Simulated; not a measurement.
# In10Ir2Yb2, PBE: a self-consistent calculation at fixed positions

Program: an electronic-structure code (development build), plane waves with its own PAW datasets. The cell is strained, with displaced atoms. It was generated, and needn't be a real material.

## Input

Lengths are in Å, energies in eV and positions fractional. Keys for the starting density, mixing and convergence are left out.

```yaml
crystal:
  lattice:
    - [9.028885, -0.063539, 0.038631]
    - [-0.03177, 4.526947, -0.029883]
    - [0.03095, -0.047883, 7.295587]
  atoms:
    - { symbol: In, position: [0.242993, 0.554308, 0.00286] }
    - { symbol: In, position: [0.730398, 0.515375, 0.017474] }
    - { symbol: Ir, position: [0.014165, 0.940045, 0.510683] }
    - { symbol: Ir, position: [0.512708, 0.022482, 0.504252] }
    - { symbol: In, position: [0.267618, 0.968146, 0.332669] }
    - { symbol: In, position: [0.761218, 0.058511, 0.274503] }
    - { symbol: In, position: [0.989086, 0.494116, 0.293372] }
    - { symbol: In, position: [0.511904, 0.510734, 0.283218] }
    - { symbol: In, position: [0.269007, 0.03499, 0.694473] }
    - { symbol: In, position: [0.750249, 0.97131, 0.730632] }
    - { symbol: In, position: [0.986879, 0.529641, 0.727496] }
    - { symbol: In, position: [0.493136, 0.521259, 0.709028] }
    - { symbol: Yb, position: [0.001846, 0.992483, 0.01188] }
    - { symbol: Yb, position: [0.473274, 0.990153, 0.012114] }
kpoints:
  mp_grid: { grid: [2, 4, 3], shift: [0.0, 0.5, 0.0] }
magnetization:
  spin_polarized: false
scf:
  occupations: { method: fermi_dirac }
  lower_state_search: "off"
hamiltonian:
  pseudopotentials: { kind: paw }
  xc: pbe
basis:
  ecutwfc: 420
```

## Result

- Free energy: -107440.4480 eV per cell, -7674.3177 eV per atom (its zero depends on the PAW datasets)
- Energy extrapolated to zero smearing: -107440.3297 eV per cell
- Valence electrons: 212
- k-points at the start of the run: 12
- Spin: not polarised

Electrons near each atom are the smooth valence density's integral over a sphere (radii in Å: In 1.40, Ir 1.40, Yb 1.40). The spheres may overlap, only waves up to 11 Å⁻¹ are summed, and the values aren't ionic charges.

| Atom | Electrons |
|---|---|
| In 1 | 11.62 |
| In 2 | 11.65 |
| Ir 3 | 16.12 |
| Ir 4 | 16.16 |
| In 5 | 11.75 |
| In 6 | 11.63 |
| In 7 | 11.65 |
| In 8 | 11.66 |
| In 9 | 11.73 |
| In 10 | 11.58 |
| In 11 | 11.68 |
| In 12 | 11.63 |
| Yb 13 | 22.22 |
| Yb 14 | 22.25 |

Long-wave Fourier components of the smooth valence density, as the integral over the cell of the density times exp(-iG·r), in electrons:

| h k l | d, Å | Re | Im |
|---|---|---|---|
| 1 0 0 | 9.028 | -2.56 | -1.98 |
| 0 0 1 | 7.295 | 13.4 | -2.31 |
| 1 0 1 | 5.697 | 3.50 | 2.09 |
| 1 0 -1 | 5.651 | -1.55 | 1.67 |
| 0 1 0 | 4.526 | 45.1 | 11.0 |
| 2 0 0 | 4.514 | 45.7 | 6.59 |
| 1 -1 0 | 4.069 | -5.56 | -11.4 |
| 1 1 0 | 4.024 | 3.27 | -0.40 |
| 0 1 -1 | 3.869 | -2.04 | 2.10 |
| 2 0 1 | 3.853 | -4.84 | 3.47 |
| 2 0 -1 | 3.824 | -2.73 | 5.53 |
| 0 1 1 | 3.824 | -9.78 | 3.28 |
| 0 0 2 | 3.647 | 17.3 | -6.13 |
| 1 -1 1 | 3.577 | 1.21 | 14.7 |

This state isn't known to be the ground state.
